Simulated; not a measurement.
# Ga12P11, PBE: a self-consistent calculation at fixed positions

Program: an electronic-structure code (development build), plane waves with its own PAW datasets. The cell is a crystal's, with a point defect. It was generated, and needn't be a real material.

## Input

Lengths are in Å, energies in eV and positions fractional. Keys for the starting density, mixing and convergence are left out.

```yaml
crystal:
  lattice:
    - [0.0, 5.41497323, 5.41497323]
    - [5.41497323, 0.0, 5.41497323]
    - [8.12245985, 8.12245985, 0.0]
  atoms:
    - { symbol: Ga, position: [0.0, 0.0, 0.0] }
    - { symbol: Ga, position: [0.0, 0.0, 0.333333333] }
    - { symbol: Ga, position: [0.0, 0.0, 0.666666667] }
    - { symbol: Ga, position: [0.0, 0.5, 0.0] }
    - { symbol: Ga, position: [0.0, 0.5, 0.333333333] }
    - { symbol: Ga, position: [0.021679692, 0.492773436, 0.661848957], spin: 0.25 }
    - { symbol: Ga, position: [0.5, 0.0, 0.0] }
    - { symbol: Ga, position: [0.5, 0.0, 0.333333333] }
    - { symbol: Ga, position: [0.492773436, 0.021679692, 0.661848957], spin: 0.25 }
    - { symbol: Ga, position: [0.492773436, 0.492773436, 0.014453128], spin: 0.25 }
    - { symbol: Ga, position: [0.5, 0.5, 0.333333333] }
    - { symbol: Ga, position: [0.492773436, 0.492773436, 0.661848957], spin: 0.25 }
    - { symbol: P, position: [0.125, 0.125, 0.083333333] }
    - { symbol: P, position: [0.125, 0.125, 0.416666667] }
    - { symbol: P, position: [0.125, 0.125, 0.75] }
    - { symbol: P, position: [0.125, 0.625, 0.083333333] }
    - { symbol: P, position: [0.125, 0.625, 0.416666667] }
    - { symbol: P, position: [0.125, 0.625, 0.75] }
    - { symbol: P, position: [0.625, 0.125, 0.083333333] }
    - { symbol: P, position: [0.625, 0.125, 0.416666667] }
    - { symbol: P, position: [0.625, 0.125, 0.75] }
    - { symbol: P, position: [0.625, 0.625, 0.083333333] }
    - { symbol: P, position: [0.625, 0.625, 0.416666667] }
kpoints:
  mp_grid: { grid: [3, 3, 2], shift: [0.0, 0.0, 0.0] }
magnetization:
  spin_polarized: true
scf:
  occupations: { method: fermi_dirac }
hamiltonian:
  pseudopotentials: { kind: paw }
  xc: pbe
basis:
  ecutwfc: 420
total_charge: 2
```

## Result

- Free energy: -53729.8802 eV per cell, -2336.0817 eV per atom (its zero depends on the PAW datasets)
- Energy extrapolated to zero smearing: -53729.8172 eV per cell
- Valence electrons: 209
- k-points at the start of the run: 8
- Spin: collinear, with every site's spin moment under 0.01 μB

Electrons near each atom are the smooth valence density's integral over a sphere (radii in Å: Ga 1.40, P 1.39). The spheres may overlap, only waves up to 11 Å⁻¹ are summed, and the values aren't ionic charges.

| Atom | Electrons |
|---|---|
| Ga 1 | 12.31 |
| Ga 2 | 12.30 |
| Ga 3 | 12.30 |
| Ga 4 | 12.31 |
| Ga 5 | 12.30 |
| Ga 6 | 12.15 |
| Ga 7 | 12.31 |
| Ga 8 | 12.30 |
| Ga 9 | 12.15 |
| Ga 10 | 12.14 |
| Ga 11 | 12.32 |
| Ga 12 | 12.15 |
| P 13 | 4.66 |
| P 14 | 4.66 |
| P 15 | 4.68 |
| P 16 | 4.66 |
| P 17 | 4.68 |
| P 18 | 4.68 |
| P 19 | 4.66 |
| P 20 | 4.68 |
| P 21 | 4.68 |
| P 22 | 4.65 |
| P 23 | 4.66 |

Long-wave Fourier components of the smooth valence density, as its integral over the cell times exp(-iG·r), in electrons:

| h k l | d, Å | Re | Im |
|---|---|---|---|
| 0 0 1 | 9.379 | -1.02 | -6.30 |
| 1 1 1 | 6.632 | -6.62 | -1.45 |
| 0 1 1 | 6.253 | 5.45 | 4.86 |
| 1 0 1 | 6.253 | 5.45 | 4.86 |
| 0 1 0 | 6.253 | 2.89 | -6.07 |
| 1 0 0 | 6.253 | 2.89 | -6.07 |
| 1 1 2 | 5.415 | 2.03 | -5.90 |
| 1 1 0 | 5.415 | -0.01 | 7.81 |
| 0 0 2 | 4.689 | 5.07 | -2.81 |
| 0 1 2 | 4.550 | -4.92 | 5.23 |
| 1 0 2 | 4.550 | -4.92 | 5.23 |
| 0 1 -1 | 4.550 | -3.96 | -2.64 |
| 1 0 -1 | 4.550 | -3.96 | -2.64 |
| 1 1 3 | 3.829 | 2.43 | -0.01 |

This state isn't known to be the ground state.
